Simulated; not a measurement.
# Sc4Sn2Co4, PBE: a self-consistent calculation at fixed positions

Program: an electronic-structure code (development build), plane waves with its own PAW datasets. The cell is a known structure type with other elements put in, then strained and with its atoms displaced. It was generated, and needn't be a real material.

## Input

Lengths are in Å, energies in eV and positions fractional. Keys for the starting density, mixing and convergence are left out.

```yaml
crystal:
  lattice:
    - [6.936634, 0.020519, 0.081467]
    - [0.020519, 7.054088, 0.088355]
    - [0.038822, 0.042104, 3.343957]
  atoms:
    - { symbol: Sc, position: [0.162075, 0.680269, 0.433163] }
    - { symbol: Sc, position: [0.361717, 0.174315, 0.468104] }
    - { symbol: Sc, position: [0.847477, 0.343668, 0.514059] }
    - { symbol: Sc, position: [0.6554, 0.81765, 0.469828] }
    - { symbol: Sn, position: [0.008655, 0.997157, 0.016095] }
    - { symbol: Sn, position: [0.515339, 0.494279, 0.005065] }
    - { symbol: Co, position: [0.368034, 0.855527, 0.017812] }
    - { symbol: Co, position: [0.129806, 0.360607, 0.994682] }
    - { symbol: Co, position: [0.656548, 0.104477, 0.000714] }
    - { symbol: Co, position: [0.893095, 0.6646, 0.019845] }
kpoints:
  mp_grid: { grid: [3, 3, 5], shift: [0.0, 0.5, 0.0] }
magnetization:
  spin_polarized: false
scf:
  occupations: { method: fermi_dirac }
  lower_state_search: "off"
hamiltonian:
  pseudopotentials: { kind: paw }
  xc: pbe
basis:
  ecutwfc: 420
```

## Result

- Free energy: -41099.2161 eV per cell, -4109.9216 eV per atom (its zero depends on the PAW datasets)
- Energy extrapolated to zero smearing: -41099.0787 eV per cell
- Valence electrons: 140
- k-points at the start of the run: 23
- Spin: not polarised

Electrons near each atom are the smooth valence density's integral over a sphere (radii in Å: Sc 1.40, Sn 1.40, Co 1.39). The spheres may overlap, only waves up to 11 Å⁻¹ are summed, and the values aren't ionic charges.

| Atom | Electrons |
|---|---|
| Sc 1 | 9.94 |
| Sc 2 | 9.70 |
| Sc 3 | 9.73 |
| Sc 4 | 9.88 |
| Sn 5 | 12.54 |
| Sn 6 | 12.41 |
| Co 7 | 16.87 |
| Co 8 | 16.73 |
| Co 9 | 16.78 |
| Co 10 | 16.93 |

Long-wave Fourier components of the smooth valence density, as its integral over the cell times exp(-iG·r), in electrons:

| h k l | d, Å | Re | Im |
|---|---|---|---|
| 0 1 0 | 7.052 | 3.04 | 5.04 |
| 1 0 0 | 6.935 | 2.82 | 0.66 |
| 1 1 0 | 4.958 | -12.6 | 3.21 |
| 1 -1 0 | 4.931 | -12.9 | 2.40 |
| 0 2 0 | 3.526 | -6.68 | 3.14 |
| 2 0 0 | 3.468 | 4.50 | -1.36 |
| 0 0 1 | 3.342 | 44.2 | -8.98 |
| 1 2 0 | 3.150 | 13.6 | 3.63 |
| 1 -2 0 | 3.136 | -23.4 | 4.66 |
| 2 1 0 | 3.119 | -21.0 | 3.55 |
| 2 -1 0 | 3.105 | 11.8 | -2.51 |
| 0 1 1 | 3.050 | 9.48 | 1.72 |
| 1 0 1 | 3.039 | 1.45 | -0.53 |
| 0 1 -1 | 2.992 | -1.82 | 4.19 |

This state isn't known to be the ground state.
